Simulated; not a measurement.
# Hg2Cs4S4, a composed functional: a self-consistent calculation at fixed positions

Program: an electronic-structure code (development build), plane waves with its own PAW datasets. The cell is a known structure type with other elements put in, at an estimated volume. It was generated, and needn't be a real material.

## Input

Lengths are in Å, energies in eV and positions fractional. Keys for the starting density, mixing and convergence are left out.

```yaml
crystal:
  lattice:
    - [7.945242, 0.0, 0.0]
    - [0.0, 10.027726, 0.0]
    - [0.0, 0.0, 4.573253]
  atoms:
    - { symbol: Hg, position: [0.5, 0.5, 0.0] }
    - { symbol: Hg, position: [0.0, 0.0, 0.0] }
    - { symbol: Cs, position: [0.39222, 0.83311, 0.5] }
    - { symbol: Cs, position: [0.60778, 0.16689, 0.5] }
    - { symbol: Cs, position: [0.89222, 0.66689, 0.5] }
    - { symbol: Cs, position: [0.10778, 0.33311, 0.5] }
    - { symbol: S, position: [0.23025, 0.59445, 0.0] }
    - { symbol: S, position: [0.76975, 0.40555, 0.0] }
    - { symbol: S, position: [0.73025, 0.90555, 0.0] }
    - { symbol: S, position: [0.26975, 0.09445, 0.0] }
kpoints:
  mp_grid: { grid: [3, 2, 4], shift: [0.0, 0.5, 0.0] }
magnetization:
  spin_polarized: false
scf:
  occupations: { method: fermi_dirac }
  lower_state_search: "off"
hamiltonian:
  pseudopotentials: { kind: paw }
  xc: { exchange: r2scan, correlation: pbe }
basis:
  ecutwfc: 500
```

## Result

- Free energy: -54027.6989 eV per cell, -5402.7699 eV per atom (its zero depends on the PAW datasets)
- Energy extrapolated to zero smearing: -54027.6989 eV per cell
- Valence electrons: 100
- k-points at the start of the run: 6
- Spin: not polarised

Electrons near each atom are the smooth valence density's integral over a sphere (radii in Å: Hg 1.40, Cs 1.40, S 1.32). The spheres may overlap, only waves up to 11 Å⁻¹ are summed, and the values aren't ionic charges.

| Atom | Electrons |
|---|---|
| Hg 1 | 18.68 |
| Hg 2 | 18.68 |
| Cs 3 | 6.70 |
| Cs 4 | 6.70 |
| Cs 5 | 6.70 |
| Cs 6 | 6.70 |
| S 7 | 5.34 |
| S 8 | 5.34 |
| S 9 | 5.34 |
| S 10 | 5.34 |

Long-wave Fourier components of the smooth valence density, as its integral over the cell times exp(-iG·r), in electrons:

| h k l | d, Å | Re | Im |
|---|---|---|---|
| 1 1 0 | 6.227 | 22.6 | 0.00 |
| 1 -1 0 | 6.227 | 22.6 | 0.00 |
| 0 2 0 | 5.014 | 28.6 | 0.00 |
| 0 0 1 | 4.573 | 28.2 | 0.00 |
| 1 2 0 | 4.240 | -4.72 | 0.00 |
| 1 -2 0 | 4.240 | 4.72 | 0.00 |
| 2 0 0 | 3.973 | 18.3 | 0.00 |
| 2 1 0 | 3.693 | -12.6 | 0.00 |
| 2 -1 0 | 3.693 | 12.6 | 0.00 |
| 1 1 1 | 3.686 | 33.9 | 0.00 |
| 1 1 -1 | 3.686 | 33.9 | 0.00 |
| 1 -1 1 | 3.686 | 33.9 | 0.00 |
| 1 -1 -1 | 3.686 | 33.9 | 0.00 |
| 0 2 1 | 3.379 | 39.5 | 0.00 |

This state isn't known to be the ground state.
